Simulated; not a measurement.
# Sb4Ag2Dy2, PBE: a self-consistent calculation at fixed positions

Program: an electronic-structure code (development build), plane waves with its own PAW datasets. The cell is a known structure type with other elements put in, then strained and with its atoms displaced. It was generated, and needn't be a real material.

## Input

Lengths are in Å, energies in eV and positions fractional. Keys for the starting density, mixing and convergence are left out.

```yaml
crystal:
  lattice:
    - [4.314299, 0.004895, 0.088434]
    - [0.004895, 4.339503, 0.01496]
    - [0.21727, 0.036754, 10.735606]
  atoms:
    - { symbol: Sb, position: [0.781875, 0.25945, 0.028042] }
    - { symbol: Sb, position: [0.224819, 0.710545, 0.008115] }
    - { symbol: Ag, position: [0.719214, 0.2633, 0.4965] }
    - { symbol: Ag, position: [0.317209, 0.723829, 0.480169] }
    - { symbol: Sb, position: [0.243037, 0.205413, 0.688913] }
    - { symbol: Sb, position: [0.734934, 0.694219, 0.329919] }
    - { symbol: Dy, position: [0.202963, 0.237501, 0.236348] }
    - { symbol: Dy, position: [0.785864, 0.808468, 0.759633] }
kpoints:
  mp_grid: { grid: [4, 4, 2], shift: [0.0, 0.5, 0.0] }
magnetization:
  spin_polarized: false
scf:
  occupations: { method: gaussian, width: 0.1842 }
  lower_state_search: "off"
hamiltonian:
  pseudopotentials: { kind: paw }
  xc: pbe
basis:
  ecutwfc: 420
```

## Result

- Free energy: -62325.1658 eV per cell, -7790.6457 eV per atom (its zero depends on the PAW datasets)
- Energy extrapolated to zero smearing: -62324.6368 eV per cell
- Valence electrons: 138
- k-points at the start of the run: 16
- Spin: not polarised

Electrons near each atom are the smooth valence density's integral over a sphere (radii in Å: Sb 1.40, Ag 1.40, Dy 1.40). The spheres may overlap, only waves up to 11 Å⁻¹ are summed, and the values aren't ionic charges.

| Atom | Electrons |
|---|---|
| Sb 1 | 13.17 |
| Sb 2 | 13.14 |
| Ag 3 | 18.16 |
| Ag 4 | 18.24 |
| Sb 5 | 13.23 |
| Sb 6 | 13.39 |
| Dy 7 | 17.94 |
| Dy 8 | 17.92 |

Long-wave Fourier components of the smooth valence density, as its integral over the cell times exp(-iG·r), in electrons:

| h k l | d, Å | Re | Im |
|---|---|---|---|
| 0 0 1 | 10.729 | -17.6 | -5.15 |
| 0 0 2 | 5.364 | 7.48 | 0.26 |
| 0 1 0 | 4.339 | -1.18 | -1.79 |
| 1 0 0 | 4.312 | 2.22 | 1.19 |
| 1 0 1 | 4.058 | 4.44 | -2.22 |
| 0 1 1 | 4.032 | -8.59 | 9.62 |
| 0 1 -1 | 4.013 | 11.5 | -12.3 |
| 1 0 -1 | 3.946 | 22.8 | -3.54 |
| 0 0 3 | 3.576 | 4.67 | -16.5 |
| 1 0 2 | 3.429 | -25.8 | -1.57 |
| 0 1 2 | 3.385 | -35.6 | -2.16 |
| 0 1 -2 | 3.363 | 10.9 | 6.76 |
| 1 0 -2 | 3.296 | 2.33 | 5.82 |
| 1 1 0 | 3.062 | 2.99 | -4.92 |

This state isn't known to be the ground state.
